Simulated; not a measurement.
# In2Na2, r2SCAN: a self-consistent calculation at fixed positions

Program: an electronic-structure code (development build), plane waves with its own PAW datasets. The cell is strained, with displaced atoms. It was generated, and needn't be a real material.

## Input

Lengths are in Å, energies in eV and positions fractional. Keys for the starting density, mixing and convergence are left out.

```yaml
crystal:
  lattice:
    - [-0.036761, 3.663551, 3.629272]
    - [3.63428, -0.008548, 3.601059]
    - [3.614232, 3.615289, 0.011501]
  atoms:
    - { symbol: In, position: [0.517299, 0.453301, 0.534382] }
    - { symbol: In, position: [0.776236, 0.783666, 0.740794] }
    - { symbol: Na, position: [0.056615, 0.970965, 0.048116] }
    - { symbol: Na, position: [0.293719, 0.209371, 0.248101] }
kpoints:
  mp_grid: { grid: [4, 4, 4], shift: [0.5, 0.0, 0.5] }
magnetization:
  spin_polarized: false
scf:
  occupations: { method: gaussian, width: 0.0109 }
  lower_state_search: "off"
hamiltonian:
  pseudopotentials: { kind: paw }
  xc: r2scan
basis:
  ecutwfc: 500
```

## Result

- Free energy: -14201.5746 eV per cell, -3550.3937 eV per atom (its zero depends on the PAW datasets)
- Energy extrapolated to zero smearing: -14201.5745 eV per cell
- Valence electrons: 44
- k-points at the start of the run: 32
- Spin: not polarised

Electrons near each atom are the smooth valence density's integral over a sphere (radii in Å: In 1.40, Na 1.40). The spheres may overlap, only waves up to 11 Å⁻¹ are summed, and the values aren't ionic charges.

| Atom | Electrons |
|---|---|
| In 1 | 11.47 |
| In 2 | 11.47 |
| Na 3 | 8.33 |
| Na 4 | 8.32 |

Long-wave Fourier components of the smooth valence density, as the integral over the cell of the density times exp(-iG·r), in electrons:

| h k l | d, Å | Re | Im |
|---|---|---|---|
| 1 0 0 | 4.237 | -3.10 | 0.85 |
| 0 1 0 | 4.193 | 1.97 | 0.82 |
| 1 1 1 | 4.181 | -5.92 | -4.78 |
| 0 0 1 | 4.163 | -2.75 | 1.99 |
| 1 0 1 | 3.643 | -1.66 | -4.37 |
| 0 1 1 | 3.642 | 0.28 | -0.73 |
| 1 1 0 | 3.609 | 0.36 | 3.71 |
| 1 -1 0 | 2.596 | 23.2 | -8.58 |
| 2 1 1 | 2.578 | 22.3 | -10.2 |
| 1 0 -1 | 2.570 | 24.8 | -2.81 |
| 1 2 1 | 2.558 | 23.6 | -1.85 |
| 1 1 2 | 2.556 | 23.0 | -7.53 |
| 0 1 -1 | 2.550 | 23.2 | 5.77 |
| 2 0 1 | 2.212 | -0.37 | -2.87 |

This state isn't known to be the ground state.
